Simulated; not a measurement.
# Cr2F2Zn2Sb2, PBE +U: a self-consistent calculation at fixed positions

Program: an electronic-structure code (development build), plane waves with its own PAW datasets. The cell is a known structure type with other elements put in, at an estimated volume. It was generated, and needn't be a real material.

## Input

Lengths are in Å, energies in eV and positions fractional. Keys for the starting density, mixing and convergence are left out.

```yaml
crystal:
  lattice:
    - [4.034412, 0.0, 0.0]
    - [0.0, 4.034412, 0.0]
    - [0.0, 0.0, 8.888924]
  atoms:
    - { symbol: Cr, position: [0.75, 0.75, 0.35079], spin: 3.0 }
    - { symbol: Cr, position: [0.25, 0.25, 0.64921], spin: 3.0 }
    - { symbol: F, position: [0.25, 0.75, 0.5], spin: 0.0 }
    - { symbol: F, position: [0.75, 0.25, 0.5], spin: 0.0 }
    - { symbol: Zn, position: [0.25, 0.75, 0.0], spin: 0.0 }
    - { symbol: Zn, position: [0.75, 0.25, 0.0], spin: 0.0 }
    - { symbol: Sb, position: [0.25, 0.25, 0.16604], spin: 0.0 }
    - { symbol: Sb, position: [0.75, 0.75, 0.83396], spin: 0.0 }
kpoints:
  mp_grid: { grid: [5, 5, 2], shift: [0.0, 0.0, 0.0] }
magnetization:
  spin_polarized: true
scf:
  occupations: { method: fermi_dirac }
hamiltonian:
  pseudopotentials: { kind: paw }
  xc: pbe
  hubbard:
    projectors: all-electron-ortho-atomic
    sites: [{ species: Cr, l: d, u_eff: 2.52 }]
    double_counting: amf
basis:
  ecutwfc: 420
```

## Result

- Free energy: -27976.6943 eV per cell, -3497.0868 eV per atom (its zero depends on the PAW datasets)
- Energy extrapolated to zero smearing: -27976.6325 eV per cell
- Valence electrons: 96
- k-points at the start of the run: 26 (the crystal's symmetry wasn't imposed)
- Spin: collinear
- Total spin moment of the cell: about 0.7 μB

Electrons near each atom are the smooth valence density's integral over a sphere (radii in Å: Cr 1.40, F 0.96, Zn 1.40, Sb 1.40). The spheres may overlap, only waves up to 11 Å⁻¹ are summed, and the values aren't ionic charges. The spin moments are the program's own, from other spheres that don't overlap.

| Atom | Electrons | Spin moment, μB |
|---|---|---|
| Cr 1 | 12.62 | 0.32 |
| Cr 2 | 12.62 | 0.32 |
| F 3 | 6.66 | -0.01 |
| F 4 | 6.66 | -0.01 |
| Zn 5 | 11.64 | 0.00 |
| Zn 6 | 11.64 | 0.00 |
| Sb 7 | 13.41 | -0.01 |
| Sb 8 | 13.41 | -0.01 |

Long-wave Fourier components of the smooth valence density, as its integral over the cell times exp(-iG·r), in electrons:

| h k l | d, Å | Re | Im |
|---|---|---|---|
| 0 0 1 | 8.889 | 7.56 | 0.00 |
| 0 0 2 | 4.444 | 14.4 | 0.00 |
| 0 1 1 | 3.674 | -1.12 | 0.00 |
| 0 1 -1 | 3.674 | 1.11 | 0.00 |
| 1 0 1 | 3.674 | -1.09 | 0.00 |
| 1 0 -1 | 3.674 | 1.09 | 0.00 |
| 0 1 2 | 2.987 | -33.1 | 0.00 |
| 0 1 -2 | 2.987 | 33.1 | 0.00 |
| 1 0 2 | 2.987 | -33.1 | 0.00 |
| 1 0 -2 | 2.987 | 33.1 | 0.00 |
| 0 0 3 | 2.963 | 5.85 | 0.00 |
| 1 1 0 | 2.853 | -8.08 | 0.00 |
| 1 -1 0 | 2.853 | 8.13 | 0.00 |
| 1 1 1 | 2.716 | 7.63 | 0.00 |

This state isn't known to be the ground state.
